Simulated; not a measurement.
# CI4, r2SCANh: a self-consistent calculation at fixed positions

Program: an electronic-structure code (development build), plane waves with its own PAW datasets. The system is an isolated atom, molecule or cluster in a periodic box.

## Input

Lengths are in Å, energies in eV and positions fractional. Keys for the starting density, mixing and convergence are left out.

```yaml
crystal:
  lattice:
    - [12.230611, 0.0, 0.0]
    - [0.0, 12.87413, 0.0]
    - [0.0, 0.0, 12.889179]
  atoms:
    - { symbol: C, position: [0.503683356, 0.511071465, 0.492919052] }
    - { symbol: I, position: [0.617069233, 0.533506192, 0.363365062] }
    - { symbol: I, position: [0.382930767, 0.636210177, 0.481329996] }
    - { symbol: I, position: [0.424096092, 0.363789823, 0.482116844] }
    - { symbol: I, position: [0.589479267, 0.520510698, 0.636634938] }
kpoints:
  mp_grid: { grid: [1, 1, 1], shift: [0, 0, 0] }
magnetization:
  spin_polarized: false
scf:
  occupations: { method: fermi_dirac }
hamiltonian:
  pseudopotentials: { kind: paw }
  xc: r2scanh
basis:
  ecutwfc: 500
```

## Result

- Free energy: -30360.7074 eV per cell, -6072.1415 eV per atom (its zero depends on the PAW datasets)
- Valence electrons: 72
- k-points at the start of the run: 1
- Spin: not polarised

Electrons near each atom are the smooth valence density's integral over a sphere (radii in Å: C 1.06, I 1.40). The spheres may overlap, only waves up to 11 Å⁻¹ are summed, and the values aren't ionic charges.

| Atom | Electrons |
|---|---|
| C 1 | 3.67 |
| I 2 | 15.09 |
| I 3 | 15.09 |
| I 4 | 15.12 |
| I 5 | 15.12 |

Long-wave Fourier components of the smooth valence density, as its integral over the cell times exp(-iG·r), in electrons:

| h k l | d, Å | Re | Im |
|---|---|---|---|
| 0 0 1 | 12.889 | -58.0 | -3.93 |
| 0 1 0 | 12.874 | -57.8 | 5.80 |
| 1 0 0 | 12.231 | -56.5 | 1.30 |
| 0 1 1 | 9.109 | 45.9 | -1.37 |
| 0 1 -1 | 9.109 | 43.9 | -6.18 |
| 1 0 1 | 8.872 | 45.3 | 6.99 |
| 1 0 -1 | 8.872 | 46.1 | 3.23 |
| 1 1 0 | 8.867 | 44.6 | -9.70 |
| 1 -1 0 | 8.867 | 46.1 | -4.29 |
| 1 1 1 | 7.305 | -36.4 | 1.68 |
| 1 1 -1 | 7.305 | -35.2 | 2.12 |
| 1 -1 1 | 7.305 | -34.9 | -1.80 |
| 1 -1 -1 | 7.305 | -35.4 | 0.69 |
| 0 0 2 | 6.445 | 28.0 | 7.03 |

This state isn't known to be the ground state.
